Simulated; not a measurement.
# Ir3K, PBEsol: a self-consistent calculation at fixed positions

Program: an electronic-structure code (development build), plane waves with its own PAW datasets. The cell is a known structure type with other elements put in, at an estimated volume. It was generated, and needn't be a real material.

## Input

Lengths are in Å, energies in eV and positions fractional. Keys for the starting density, mixing and convergence are left out.

```yaml
crystal:
  lattice:
    - [4.25207811, 0.0, 0.0]
    - [0.0, 4.25207811, 0.0]
    - [0.0, 0.0, 4.25207811]
  atoms:
    - { symbol: Ir, position: [0.0, 0.5, 0.5], spin: 1, spin_axis: [0.44721, 0.0, 0.89443] }
    - { symbol: Ir, position: [0.5, 0.0, 0.5], spin: 1, spin_axis: [0.44721, 0.0, -0.89443] }
    - { symbol: Ir, position: [0.5, 0.5, 0.0], spin: 1, spin_axis: [0.44721, 0.0, 0.89443] }
    - { symbol: K, position: [0.0, 0.0, 0.0] }
kpoints:
  mp_grid: { grid: [4, 4, 4], shift: [0.5, 0.5, 0.5] }
magnetization:
  noncollinear: true
  spin_orbit: false
scf:
  occupations: { method: fermi_dirac }
hamiltonian:
  pseudopotentials: { kind: paw }
  xc: pbesol
basis:
  ecutwfc: 420
```

## Result

- Free energy: -36906.9847 eV per cell, -9226.7462 eV per atom (its zero depends on the PAW datasets)
- Energy extrapolated to zero smearing: -36906.8729 eV per cell
- Valence electrons: 60
- k-points at the start of the run: 6
- Spin: spinor wavefunctions, with every site's spin moment under 0.01 μB

Electrons near each atom are the smooth valence density's integral over a sphere (radii in Å: Ir 1.40, K 1.40). The spheres may overlap, only waves up to 11 Å⁻¹ are summed, and the values aren't ionic charges.

| Atom | Electrons |
|---|---|
| Ir 1 | 15.58 |
| Ir 2 | 15.58 |
| Ir 3 | 15.58 |
| K 4 | 8.22 |

Long-wave Fourier components of the smooth valence density, as its integral over the cell times exp(-iG·r), in electrons:

| h k l | d, Å | Re | Im |
|---|---|---|---|
| 0 0 1 | 4.252 | -6.22 | 0.00 |
| 0 1 0 | 4.252 | -6.22 | 0.00 |
| 1 0 0 | 4.252 | -6.22 | 0.00 |
| 0 1 1 | 3.007 | -4.85 | 0.00 |
| 0 1 -1 | 3.007 | -4.85 | 0.00 |
| 1 0 1 | 3.007 | -4.85 | 0.00 |
| 1 0 -1 | 3.007 | -4.85 | 0.00 |
| 1 1 0 | 3.007 | -4.85 | 0.00 |
| 1 -1 0 | 3.007 | -4.85 | 0.00 |
| 1 1 1 | 2.455 | 27.5 | 0.00 |
| 1 1 -1 | 2.455 | 27.5 | 0.00 |
| 1 -1 1 | 2.455 | 27.5 | 0.00 |
| 1 -1 -1 | 2.455 | 27.5 | 0.00 |
| 0 0 2 | 2.126 | 22.2 | 0.00 |

This state isn't known to be the ground state.
